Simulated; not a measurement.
# O, PBE: a self-consistent calculation at fixed positions

Program: an electronic-structure code (development build), plane waves with its own PAW datasets. The system is an isolated atom, molecule or cluster in a periodic box.

## Input

Lengths are in Å, energies in eV and positions fractional. Keys for the starting density, mixing and convergence are left out.

```yaml
crystal:
  lattice:
    - [9.228129, 0.0, 0.0]
    - [0.0, 9.447294, 0.0]
    - [0.0, 0.0, 9.286923]
  atoms:
    - { symbol: O, position: [0.5, 0.5, 0.5], spin: -1.0 }
kpoints:
  mp_grid: { grid: [1, 1, 1], shift: [0.0, 0.0, 0.0] }
magnetization:
  spin_polarized: true
scf:
  occupations: { method: gaussian, width: 0.0277 }
hamiltonian:
  pseudopotentials: { kind: paw }
  xc: pbe
basis:
  ecutwfc: 420
```

## Result

- Free energy: -561.8429 eV per cell, -561.8429 eV per atom (its zero depends on the PAW datasets)
- Energy extrapolated to zero smearing: -561.8429 eV per cell
- Valence electrons: 6
- k-points at the start of the run: 1
- Spin: collinear
- Total spin moment of the cell: about -2.0 μB

Electrons near each atom are the smooth valence density's integral over a sphere (radii in Å: O 0.95). The spheres may overlap, only waves up to 11 Å⁻¹ are summed, and the values aren't ionic charges. The spin moments are the program's own, from other spheres that don't overlap.

| Atom | Electrons | Spin moment, μB |
|---|---|---|
| O 1 | 5.02 | -2.00 |

Long-wave Fourier components of the smooth valence density, as its integral over the cell times exp(-iG·r), in electrons:

| h k l | d, Å | Re | Im |
|---|---|---|---|
| 0 1 0 | 9.447 | -5.79 | 0.00 |
| 0 0 1 | 9.287 | -5.78 | 0.00 |
| 1 0 0 | 9.228 | -5.72 | 0.00 |
| 0 1 1 | 6.623 | 5.58 | 0.00 |
| 0 1 -1 | 6.623 | 5.58 | 0.00 |
| 1 1 0 | 6.601 | 5.52 | 0.00 |
| 1 -1 0 | 6.601 | 5.52 | 0.00 |
| 1 0 1 | 6.546 | 5.51 | 0.00 |
| 1 0 -1 | 6.546 | 5.51 | 0.00 |
| 1 1 1 | 5.381 | -5.32 | 0.00 |
| 1 1 -1 | 5.381 | -5.32 | 0.00 |
| 1 -1 1 | 5.381 | -5.32 | 0.00 |
| 1 -1 -1 | 5.381 | -5.32 | 0.00 |
| 0 2 0 | 4.724 | 5.21 | 0.00 |

This state isn't known to be the ground state.
